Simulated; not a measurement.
# Se4Mo2, PBE: a self-consistent calculation at fixed positions

Program: an electronic-structure code (development build), plane waves with its own PAW datasets. The cell is strained, with displaced atoms. It was generated, and needn't be a real material.

## Input

Lengths are in Å, energies in eV and positions fractional. Keys for the starting density, mixing and convergence are left out.

```yaml
crystal:
  lattice:
    - [1.700785, 2.931131, 0.006322]
    - [-1.690789, 2.92536, 0.002818]
    - [0.013747, 0.020703, 13.284768]
  atoms:
    - { symbol: Se, position: [0.30517, 0.312574, 0.617424] }
    - { symbol: Se, position: [0.659717, 0.694772, 0.126367] }
    - { symbol: Se, position: [0.2963, 0.335738, 0.867187] }
    - { symbol: Se, position: [0.651183, 0.658825, 0.375887] }
    - { symbol: Mo, position: [0.354408, 0.316252, 0.256749] }
    - { symbol: Mo, position: [0.758677, 0.608016, 0.751686] }
kpoints:
  mp_grid: { grid: [6, 6, 2], shift: [0.5, 0.5, 0.0] }
magnetization:
  spin_polarized: false
scf:
  occupations: { method: fermi_dirac }
  lower_state_search: "off"
hamiltonian:
  pseudopotentials: { kind: paw }
  xc: pbe
basis:
  ecutwfc: 420
```

## Result

- Free energy: -31790.8834 eV per cell, -5298.4806 eV per atom (its zero depends on the PAW datasets)
- Energy extrapolated to zero smearing: -31790.8799 eV per cell
- Valence electrons: 92
- k-points at the start of the run: 36
- Spin: not polarised

Electrons near each atom are the smooth valence density's integral over a sphere (radii in Å: Se 1.40, Mo 1.40). The spheres may overlap, only waves up to 11 Å⁻¹ are summed, and the values aren't ionic charges.

| Atom | Electrons |
|---|---|
| Se 1 | 15.03 |
| Se 2 | 15.01 |
| Se 3 | 15.32 |
| Se 4 | 15.18 |
| Mo 5 | 12.72 |
| Mo 6 | 12.84 |

Long-wave Fourier components of the smooth valence density, as its integral over the cell times exp(-iG·r), in electrons:

| h k l | d, Å | Re | Im |
|---|---|---|---|
| 0 0 1 | 13.285 | -1.66 | -0.03 |
| 0 0 2 | 6.642 | -24.4 | 1.28 |
| 0 0 3 | 4.428 | -2.08 | -0.23 |
| 0 0 4 | 3.321 | -28.9 | -5.56 |
| 1 0 0 | 2.939 | -22.9 | -1.05 |
| 0 1 0 | 2.931 | -28.0 | -2.18 |
| 1 1 0 | 2.928 | -34.2 | -2.29 |
| 1 0 1 | 2.872 | 14.7 | 9.64 |
| 1 0 -1 | 2.868 | -12.2 | -7.63 |
| 0 1 -1 | 2.862 | -14.3 | 5.00 |
| 0 1 1 | 2.862 | 16.3 | -0.83 |
| 1 1 1 | 2.861 | -12.2 | -3.85 |
| 1 1 -1 | 2.858 | 10.9 | 5.38 |
| 1 0 2 | 2.691 | 4.42 | -1.70 |

This state isn't known to be the ground state.
